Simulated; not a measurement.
# S4Li2Cu2, r2SCAN +U: a self-consistent calculation at fixed positions

Program: an electronic-structure code (development build), plane waves with its own PAW datasets. The cell is a known structure type with other elements put in, at an estimated volume. It was generated, and needn't be a real material.

## Input

Lengths are in Å, energies in eV and positions fractional. Keys for the starting density, mixing and convergence are left out.

```yaml
crystal:
  lattice:
    - [6.75042023, 0.0, 0.0]
    - [-1.68760506, 2.923018, 0.0]
    - [-1.68760506, 0.97433967, 6.27282335]
  atoms:
    - { symbol: S, position: [0.132, 0.736, 0.792] }
    - { symbol: S, position: [0.632, 0.736, 0.792] }
    - { symbol: S, position: [0.368, 0.264, 0.208] }
    - { symbol: S, position: [0.868, 0.264, 0.208] }
    - { symbol: Li, position: [0.25, 0.5, 0.5] }
    - { symbol: Li, position: [0.75, 0.5, 0.5] }
    - { symbol: Cu, position: [0.0, 0.0, 0.0] }
    - { symbol: Cu, position: [0.5, 0.0, 0.0] }
kpoints:
  mp_grid: { grid: [3, 6, 3], shift: [0.0, 0.0, 0.0] }
magnetization:
  spin_polarized: false
scf:
  occupations: { method: tetrahedron }
hamiltonian:
  pseudopotentials: { kind: paw }
  xc: r2scan
  hubbard:
    projectors: all-electron-ortho-atomic
    sites: [{ species: Cu, l: d, u_eff: 4.11 }]
basis:
  ecutwfc: 500
```

## Result

- Free energy: -17298.1080 eV per cell, -2162.2635 eV per atom (its zero depends on the PAW datasets)
- Valence electrons: 68
- k-points at the start of the run: 28
- Spin: not polarised

Electrons near each atom are the smooth valence density's integral over a sphere (radii in Å: S 1.32, Li 1.40, Cu 1.40). The spheres may overlap, only waves up to 11 Å⁻¹ are summed, and the values aren't ionic charges.

| Atom | Electrons |
|---|---|
| S 1 | 5.32 |
| S 2 | 5.32 |
| S 3 | 5.32 |
| S 4 | 5.32 |
| Li 5 | 2.65 |
| Li 6 | 2.65 |
| Cu 7 | 18.95 |
| Cu 8 | 18.95 |

Eigenvalues of the Hubbard occupation matrices (for one spin):

- Cu 7 3d: 0.90 0.91 0.99 0.99 0.99
- Cu 8 3d: 0.90 0.91 0.99 0.99 0.99

Long-wave Fourier components of the smooth valence density, as its integral over the cell times exp(-iG·r), in electrons:

| h k l | d, Å | Re | Im |
|---|---|---|---|
| 0 0 1 | 6.273 | 35.5 | 0.00 |
| 0 0 2 | 3.136 | 23.6 | 0.00 |
| 0 1 0 | 2.888 | 24.2 | 0.00 |
| 2 -1 -1 | 2.888 | 24.2 | 0.00 |
| 2 0 0 | 2.888 | 24.2 | 0.00 |
| 0 1 1 | 2.791 | 22.6 | 0.00 |
| 2 -1 0 | 2.791 | 22.6 | 0.00 |
| 2 0 -1 | 2.791 | 22.6 | 0.00 |
| 0 1 -1 | 2.483 | 36.2 | 0.00 |
| 2 -1 -2 | 2.483 | 36.2 | 0.00 |
| 2 0 1 | 2.483 | 36.2 | 0.00 |
| 0 1 2 | 2.309 | 19.7 | 0.00 |
| 2 -1 1 | 2.309 | 19.7 | 0.00 |
| 2 0 -2 | 2.309 | 19.7 | 0.00 |

This state isn't known to be the ground state.
